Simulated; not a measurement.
# B2Zr2Te2, PBE0: a self-consistent calculation at fixed positions

Program: an electronic-structure code (development build), plane waves with its own PAW datasets. The cell is a known structure type with other elements put in, at an estimated volume. It was generated, and needn't be a real material.

## Input

Lengths are in Å, energies in eV and positions fractional. Keys for the starting density, mixing and convergence are left out.

```yaml
crystal:
  lattice:
    - [3.530373, 0.0, 0.0]
    - [0.0, 3.530373, 0.0]
    - [0.0, 0.0, 9.14644]
  atoms:
    - { symbol: B, position: [0.0, 0.0, 0.0] }
    - { symbol: B, position: [0.5, 0.5, 0.0] }
    - { symbol: Zr, position: [0.0, 0.5, 0.23] }
    - { symbol: Zr, position: [0.5, 0.0, 0.77] }
    - { symbol: Te, position: [0.0, 0.5, 0.64] }
    - { symbol: Te, position: [0.5, 0.0, 0.36] }
kpoints:
  mp_grid: { grid: [5, 5, 2], shift: [0, 0, 0] }
magnetization:
  spin_polarized: false
scf:
  occupations: { method: cold, width: 0.0102 }
hamiltonian:
  pseudopotentials: { kind: paw }
  xc: pbe0
basis:
  ecutwfc: 420
```

## Result

- Free energy: -22650.1134 eV per cell, -3775.0189 eV per atom (its zero depends on the PAW datasets)
- Energy extrapolated to zero smearing: -22650.1134 eV per cell
- Valence electrons: 62
- k-points at the start of the run: 12
- Spin: not polarised

Electrons near each atom are the smooth valence density's integral over a sphere (radii in Å: B 1.15, Zr 1.40, Te 1.40). The spheres may overlap, only waves up to 11 Å⁻¹ are summed, and the values aren't ionic charges.

| Atom | Electrons |
|---|---|
| B 1 | 2.25 |
| B 2 | 2.25 |
| Zr 3 | 10.08 |
| Zr 4 | 10.08 |
| Te 5 | 14.43 |
| Te 6 | 14.43 |

Long-wave Fourier components of the smooth valence density, as its integral over the cell times exp(-iG·r), in electrons:

| h k l | d, Å | Re | Im |
|---|---|---|---|
| 0 0 1 | 9.146 | -10.7 | 0.00 |
| 0 0 2 | 4.573 | -17.0 | 0.00 |
| 0 1 1 | 3.293 | 0.00 | -2.86 |
| 0 1 -1 | 3.293 | 0.00 | 2.86 |
| 1 0 1 | 3.293 | 0.00 | 2.86 |
| 1 0 -1 | 3.293 | 0.00 | -2.86 |
| 0 0 3 | 3.049 | 14.7 | 0.00 |
| 0 1 2 | 2.795 | 0.00 | 20.0 |
| 0 1 -2 | 2.795 | 0.00 | -20.0 |
| 1 0 2 | 2.795 | 0.00 | -20.0 |
| 1 0 -2 | 2.795 | 0.00 | 20.0 |
| 1 1 0 | 2.496 | -23.0 | 0.00 |
| 1 -1 0 | 2.496 | -23.0 | 0.00 |
| 1 1 1 | 2.408 | 10.1 | 0.00 |

This state isn't known to be the ground state.
